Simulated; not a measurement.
# Sm2Sb2Cd2Se6, a composed functional: a self-consistent calculation at fixed positions

Program: an electronic-structure code (development build), plane waves with its own PAW datasets. The cell is a known structure type with other elements put in, then strained and with its atoms displaced. It was generated, and needn't be a real material.

## Input

Lengths are in Å, energies in eV and positions fractional. Keys for the starting density, mixing and convergence are left out.

```yaml
crystal:
  lattice:
    - [4.009865, -0.054964, 0.013461]
    - [2.105793, -7.483841, 0.029089]
    - [-0.035069, 0.031743, -10.724736]
  atoms:
    - { symbol: Sm, position: [0.020831, 0.980995, 0.00283] }
    - { symbol: Sm, position: [0.025818, 0.99684, 0.49068] }
    - { symbol: Sb, position: [0.776949, 0.526437, 0.772588] }
    - { symbol: Sb, position: [0.273253, 0.486148, 0.242061] }
    - { symbol: Cd, position: [0.494003, 0.074771, 0.758082] }
    - { symbol: Cd, position: [0.539554, 0.905149, 0.242693] }
    - { symbol: Se, position: [0.419203, 0.238472, 0.942746] }
    - { symbol: Se, position: [0.631464, 0.779145, 0.424487] }
    - { symbol: Se, position: [0.647131, 0.76467, 0.044096] }
    - { symbol: Se, position: [0.414152, 0.256203, 0.550937] }
    - { symbol: Se, position: [0.052454, 0.885333, 0.746008] }
    - { symbol: Se, position: [0.908852, 0.09478, 0.240561] }
kpoints:
  mp_grid: { grid: [5, 3, 2], shift: [0.5, 0.5, 0.5] }
magnetization:
  spin_polarized: false
scf:
  occupations: { method: fermi_dirac }
  lower_state_search: "off"
hamiltonian:
  pseudopotentials: { kind: paw }
  xc: { exchange: { slater: 0.59, rpbe: 0.41 }, correlation: lda }
basis:
  ecutwfc: 420
```

## Result

- Free energy: -78185.9542 eV per cell, -6515.4962 eV per atom (its zero depends on the PAW datasets)
- Energy extrapolated to zero smearing: -78185.1029 eV per cell
- Valence electrons: 198
- k-points at the start of the run: 15
- Spin: not polarised

Electrons near each atom are the smooth valence density's integral over a sphere (radii in Å: Sm 1.40, Sb 1.40, Cd 1.40, Se 1.40). The spheres may overlap, only waves up to 11 Å⁻¹ are summed, and the values aren't ionic charges.

| Atom | Electrons |
|---|---|
| Sm 1 | 14.00 |
| Sm 2 | 13.89 |
| Sb 3 | 12.75 |
| Sb 4 | 12.77 |
| Cd 5 | 19.20 |
| Cd 6 | 19.45 |
| Se 7 | 15.17 |
| Se 8 | 15.46 |
| Se 9 | 15.29 |
| Se 10 | 15.01 |
| Se 11 | 15.29 |
| Se 12 | 15.34 |

Long-wave Fourier components of the smooth valence density, as its integral over the cell times exp(-iG·r), in electrons:

| h k l | d, Å | Re | Im |
|---|---|---|---|
| 0 0 1 | 10.724 | 6.03 | -2.25 |
| 0 1 0 | 7.454 | 61.4 | 6.18 |
| 0 1 -1 | 6.138 | -17.5 | 4.43 |
| 0 1 1 | 6.104 | 17.3 | 0.24 |
| 0 0 2 | 5.362 | -19.0 | 5.93 |
| 0 1 -2 | 4.365 | 1.28 | -3.71 |
| 0 1 2 | 4.341 | -3.40 | -4.38 |
| 1 1 0 | 3.898 | -20.2 | 12.9 |
| 1 0 0 | 3.845 | -24.4 | 9.51 |
| 0 2 0 | 3.727 | 13.2 | 9.82 |
| 1 1 -1 | 3.673 | 5.94 | 1.20 |
| 1 1 1 | 3.654 | -11.3 | -2.29 |
| 1 0 -1 | 3.625 | -6.28 | 1.68 |
| 1 0 1 | 3.614 | 5.07 | 5.56 |

This state isn't known to be the ground state.
